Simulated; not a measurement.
# Ho2S4Rb2, PBE: a self-consistent calculation at fixed positions

Program: an electronic-structure code (development build), plane waves with its own PAW datasets. The cell is strained, with displaced atoms. It was generated, and needn't be a real material.

## Input

Lengths are in Å, energies in eV and positions fractional. Keys for the starting density, mixing and convergence are left out.

```yaml
crystal:
  lattice:
    - [5.777801, 3.374284, -0.001632]
    - [-1.967449, 3.44619, 0.005577]
    - [1.919135, 1.132982, 7.35652]
  atoms:
    - { symbol: Ho, position: [0.002993, 0.501696, 0.495635], spin: 4.0 }
    - { symbol: Ho, position: [0.496798, 0.998773, 0.494424], spin: 4.0 }
    - { symbol: S, position: [0.270101, 0.496079, 0.694663], spin: 0.0 }
    - { symbol: S, position: [0.771595, 0.021048, 0.686369], spin: 0.0 }
    - { symbol: S, position: [0.226012, 0.999908, 0.303892], spin: 0.0 }
    - { symbol: S, position: [0.73879, 0.511335, 0.301987], spin: 0.0 }
    - { symbol: Rb, position: [0.993724, 0.006134, 0.009008], spin: 0.0 }
    - { symbol: Rb, position: [0.496794, 0.491423, 0.995864], spin: 0.0 }
kpoints:
  mp_grid: { grid: [3, 5, 3], shift: [0.5, 0.0, 0.5] }
magnetization:
  spin_polarized: true
  magnetic_field: -214.91
scf:
  occupations: { method: cold, width: 0.0276 }
hamiltonian:
  pseudopotentials: { kind: paw }
  xc: pbe
basis:
  ecutwfc: 420
```

## Result

- Free energy: -32795.2619 eV per cell, -4099.4077 eV per atom (its zero depends on the PAW datasets)
- Energy extrapolated to zero smearing: -32795.2619 eV per cell
- Valence electrons: 84
- k-points at the start of the run: 23
- Spin: collinear
- Total spin moment of the cell: about -8.0 μB

Electrons near each atom are the smooth valence density's integral over a sphere (radii in Å: Ho 1.40, S 1.32, Rb 1.40). The spheres may overlap, only waves up to 11 Å⁻¹ are summed, and the values aren't ionic charges. The spin moments are the program's own, from other spheres that don't overlap.

| Atom | Electrons | Spin moment, μB |
|---|---|---|
| Ho 1 | 18.94 | -3.82 |
| Ho 2 | 18.90 | -3.82 |
| S 3 | 5.45 | -0.04 |
| S 4 | 5.45 | -0.05 |
| S 5 | 5.49 | -0.04 |
| S 6 | 5.47 | -0.04 |
| Rb 7 | 7.52 | 0.00 |
| Rb 8 | 7.52 | 0.00 |

Long-wave Fourier components of the smooth valence density, as its integral over the cell times exp(-iG·r), in electrons:

| h k l | d, Å | Re | Im |
|---|---|---|---|
| 0 0 1 | 7.357 | -30.3 | -1.57 |
| 1 0 0 | 6.404 | 0.47 | -0.53 |
| 1 0 1 | 5.720 | -0.04 | -0.14 |
| 1 0 -1 | 4.258 | -0.30 | 1.23 |
| 0 1 0 | 3.968 | -0.02 | -0.56 |
| 1 0 2 | 3.684 | 0.17 | -1.27 |
| 0 0 2 | 3.679 | 29.6 | 1.13 |
| 0 1 1 | 3.497 | 0.55 | -1.20 |
| 0 1 -1 | 3.488 | -0.93 | 0.00 |
| 1 1 0 | 3.386 | -17.6 | 0.27 |
| 1 -1 0 | 3.360 | -17.8 | 0.18 |
| 2 0 1 | 3.307 | -17.7 | -0.52 |
| 1 1 1 | 3.276 | 25.6 | 1.50 |
| 1 -1 1 | 3.245 | 25.6 | 0.35 |

This state isn't known to be the ground state. An open f shell has many self-consistent states, and a run often ends in a higher one.
